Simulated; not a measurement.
# VLiO2, HSE06: a self-consistent calculation at fixed positions

Program: an electronic-structure code (development build), plane waves with its own PAW datasets. The cell is a known structure type with other elements put in, at an estimated volume. It was generated, and needn't be a real material.

## Input

Lengths are in Å, energies in eV and positions fractional. Keys for the starting density, mixing and convergence are left out.

```yaml
crystal:
  lattice:
    - [3.04760614, 0.0, 0.0]
    - [-1.52380257, 2.6393072, 0.0]
    - [-1.52380257, 0.87976873, 4.81024255]
  atoms:
    - { symbol: V, position: [0.0, 0.0, 0.0], spin: 2.0 }
    - { symbol: Li, position: [0.5, 0.5, 0.5] }
    - { symbol: O, position: [0.25, 0.75, 0.75] }
    - { symbol: O, position: [0.75, 0.25, 0.25] }
kpoints:
  mp_grid: { grid: [4, 4, 2], shift: [0, 0, 0] }
magnetization:
  spin_polarized: true
scf:
  occupations: { method: gaussian, width: 0.0145 }
hamiltonian:
  pseudopotentials: { kind: paw }
  xc: hse06
basis:
  ecutwfc: 420
```

## Result

The hybrid ran on the mesh above. Its free energy and density were then corrected to a 7×7×4 mesh, by adding the change that a PBE run showed between the two meshes.

- Free energy: -4254.7957 eV per cell, -1063.6989 eV per atom (its zero depends on the PAW datasets)
- Valence electrons: 28
- k-points at the start of the run: 14
- Spin: collinear
- Total spin moment of the cell: about 2.0 μB

Electrons near each atom are the smooth valence density's integral over a sphere (radii in Å: V 1.40, Li 1.40, O 0.95). The spheres may overlap, only waves up to 11 Å⁻¹ are summed, and the values aren't ionic charges. The spin moments are the program's own, from other spheres that don't overlap.

| Atom | Electrons | Spin moment, μB |
|---|---|---|
| V 1 | 12.21 | 1.64 |
| Li 2 | 3.29 | 0.00 |
| O 3 | 5.71 | 0.01 |
| O 4 | 5.71 | 0.01 |

Long-wave Fourier components of the smooth valence density, as its integral over the cell times exp(-iG·r), in electrons:

| h k l | d, Å | Re | Im |
|---|---|---|---|
| 0 0 1 | 4.810 | 8.13 | 0.00 |
| 1 0 0 | 2.596 | 5.59 | 0.00 |
| 1 -1 -1 | 2.596 | 5.59 | 0.00 |
| 0 1 0 | 2.596 | 5.59 | 0.00 |
| 0 1 1 | 2.479 | 0.95 | 0.00 |
| 1 0 -1 | 2.479 | 0.95 | 0.00 |
| 1 -1 0 | 2.479 | 0.96 | 0.00 |
| 0 0 2 | 2.405 | 1.10 | 0.00 |
| 1 0 1 | 2.130 | 14.3 | 0.00 |
| 1 -1 -2 | 2.130 | 14.3 | 0.00 |
| 0 1 -1 | 2.130 | 14.3 | 0.00 |
| 1 0 -2 | 1.948 | 4.12 | 0.00 |
| 1 -1 1 | 1.948 | 4.12 | 0.00 |
| 0 1 2 | 1.948 | 4.12 | 0.00 |

This state isn't known to be the ground state. A hybrid can settle in a wrong state on a partly filled d or f shell, so these values are doubtful.
